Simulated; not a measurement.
# NiAl2, ωPBEh: a self-consistent calculation at fixed positions

Program: an electronic-structure code (development build), plane waves with its own PAW datasets. The cell is a known structure type with other elements put in, then strained and with its atoms displaced. It was generated, and needn't be a real material.

## Input

Lengths are in Å, energies in eV and positions fractional. Keys for the starting density, mixing and convergence are left out.

```yaml
crystal:
  lattice:
    - [0.035219, 2.849295, 2.852572]
    - [2.88013, -0.005858, 2.893649]
    - [2.872857, 2.8831, 0.001414]
  atoms:
    - { symbol: Ni, position: [0.990132, 0.972076, 0.026965], spin: 2.0 }
    - { symbol: Al, position: [0.260639, 0.252032, 0.229189], spin: 0.0 }
    - { symbol: Al, position: [0.741947, 0.767185, 0.756715], spin: 0.0 }
kpoints:
  mp_grid: { grid: [6, 5, 5], shift: [0, 0, 0] }
magnetization:
  spin_polarized: true
scf:
  occupations: { method: gaussian, width: 0.0357 }
hamiltonian:
  pseudopotentials: { kind: paw }
  xc: wpbeh
basis:
  ecutwfc: 420
```

## Result

- Free energy: -6916.2146 eV per cell, -2305.4049 eV per atom (its zero depends on the PAW datasets)
- Energy extrapolated to zero smearing: -6916.2144 eV per cell
- Valence electrons: 24
- k-points at the start of the run: 76
- Spin: collinear, with every site's spin moment under 0.01 μB

Electrons near each atom are the smooth valence density's integral over a sphere (radii in Å: Ni 1.38, Al 1.40). The spheres may overlap, only waves up to 11 Å⁻¹ are summed, and the values aren't ionic charges.

| Atom | Electrons |
|---|---|
| Ni 1 | 18.04 |
| Al 2 | 2.21 |
| Al 3 | 2.21 |

Long-wave Fourier components of the smooth valence density, as its integral over the cell times exp(-iG·r), in electrons:

| h k l | d, Å | Re | Im |
|---|---|---|---|
| 0 1 0 | 3.331 | 14.2 | 2.53 |
| 1 1 1 | 3.322 | 14.2 | 0.99 |
| 0 0 1 | 3.320 | 14.3 | -2.44 |
| 1 0 0 | 3.268 | 14.1 | 0.90 |
| 1 1 0 | 2.872 | 12.3 | 3.24 |
| 1 0 1 | 2.869 | 12.6 | -1.48 |
| 0 1 1 | 2.858 | 12.6 | 0.10 |
| 0 1 -1 | 2.044 | 9.81 | 3.61 |
| 1 2 1 | 2.041 | 10.1 | 2.57 |
| 1 1 2 | 2.035 | 10.3 | -1.07 |
| 2 1 1 | 2.016 | 10.2 | 1.37 |
| 1 -1 0 | 2.015 | 10.2 | -1.20 |
| 1 0 -1 | 2.011 | 9.99 | 2.42 |
| 1 2 0 | 1.743 | 8.41 | 3.71 |

This state isn't known to be the ground state.
